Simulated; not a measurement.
# Nb2P2S2, r2SCAN with spin-orbit coupling: a self-consistent calculation at fixed positions

Program: an electronic-structure code (development build), plane waves with its own PAW datasets. The cell is strained, with displaced atoms. It was generated, and needn't be a real material. It carries a charge of +2 e.

## Input

Lengths are in Å, energies in eV and positions fractional. Keys for the starting density, mixing and convergence are left out.

```yaml
crystal:
  lattice:
    - [-0.027884, -0.044677, 4.744982]
    - [3.491479, 0.022622, -0.020289]
    - [1.798767, 6.096114, -2.438801]
  atoms:
    - { symbol: Nb, position: [0.62241, 0.886323, 0.232686], spin: 1, spin_axis: [0.26422, 0.89546, -0.35824] }
    - { symbol: Nb, position: [0.355748, 0.09038, 0.741305], spin: 1, spin_axis: [0.26422, 0.89546, -0.35824] }
    - { symbol: P, position: [0.248648, 0.474284, 0.994722] }
    - { symbol: P, position: [0.772669, 0.4996, 0.00169] }
    - { symbol: S, position: [0.246521, 0.789216, 0.416007] }
    - { symbol: S, position: [0.78377, 0.2217, 0.553237] }
kpoints:
  mp_grid: { grid: [4, 5, 3], shift: [0.0, 0.0, 0.0] }
magnetization:
  noncollinear: true
  spin_orbit: true
scf:
  occupations: { method: fermi_dirac }
hamiltonian:
  pseudopotentials: { kind: paw_fr }
  xc: r2scan
total_charge: 2
basis:
  ecutwfc: 500
```

## Result

- Free energy: -12475.3085 eV per cell, -2079.2181 eV per atom (its zero depends on the PAW datasets)
- Energy extrapolated to zero smearing: -12475.2883 eV per cell
- Valence electrons: 46
- k-points at the start of the run: 60
- Spin: spinor wavefunctions, with every site's spin moment under 0.01 μB

Electrons near each atom are the smooth valence density's integral over a sphere (radii in Å: Nb 1.40, P 1.39, S 1.32). The spheres may overlap, only waves up to 11 Å⁻¹ are summed, and the values aren't ionic charges.

| Atom | Electrons |
|---|---|
| Nb 1 | 11.14 |
| Nb 2 | 11.00 |
| P 3 | 4.70 |
| P 4 | 4.58 |
| S 5 | 5.20 |
| S 6 | 5.21 |

Long-wave Fourier components of the smooth valence density, as the integral over the cell of the density times exp(-iG·r), in electrons:

| h k l | d, Å | Re | Im |
|---|---|---|---|
| 0 0 1 | 6.061 | -0.53 | -0.73 |
| 1 0 -1 | 4.446 | -11.4 | -0.34 |
| 1 0 0 | 4.390 | -10.9 | -0.94 |
| 0 1 1 | 3.366 | 6.20 | 1.10 |
| 0 1 0 | 3.343 | 8.96 | 0.50 |
| 1 0 -2 | 3.105 | 5.04 | 0.20 |
| 1 0 1 | 3.048 | 7.13 | 1.47 |
| 0 0 2 | 3.031 | -6.37 | -1.46 |
| 1 -1 -1 | 2.827 | -7.68 | 0.31 |
| 1 1 0 | 2.796 | -7.87 | -2.31 |
| 0 1 2 | 2.659 | -13.4 | -2.74 |
| 0 1 -1 | 2.625 | -11.1 | 0.22 |
| 1 -1 -2 | 2.584 | -2.57 | 0.74 |
| 1 -1 0 | 2.542 | -4.42 | 0.24 |

This state isn't known to be the ground state.
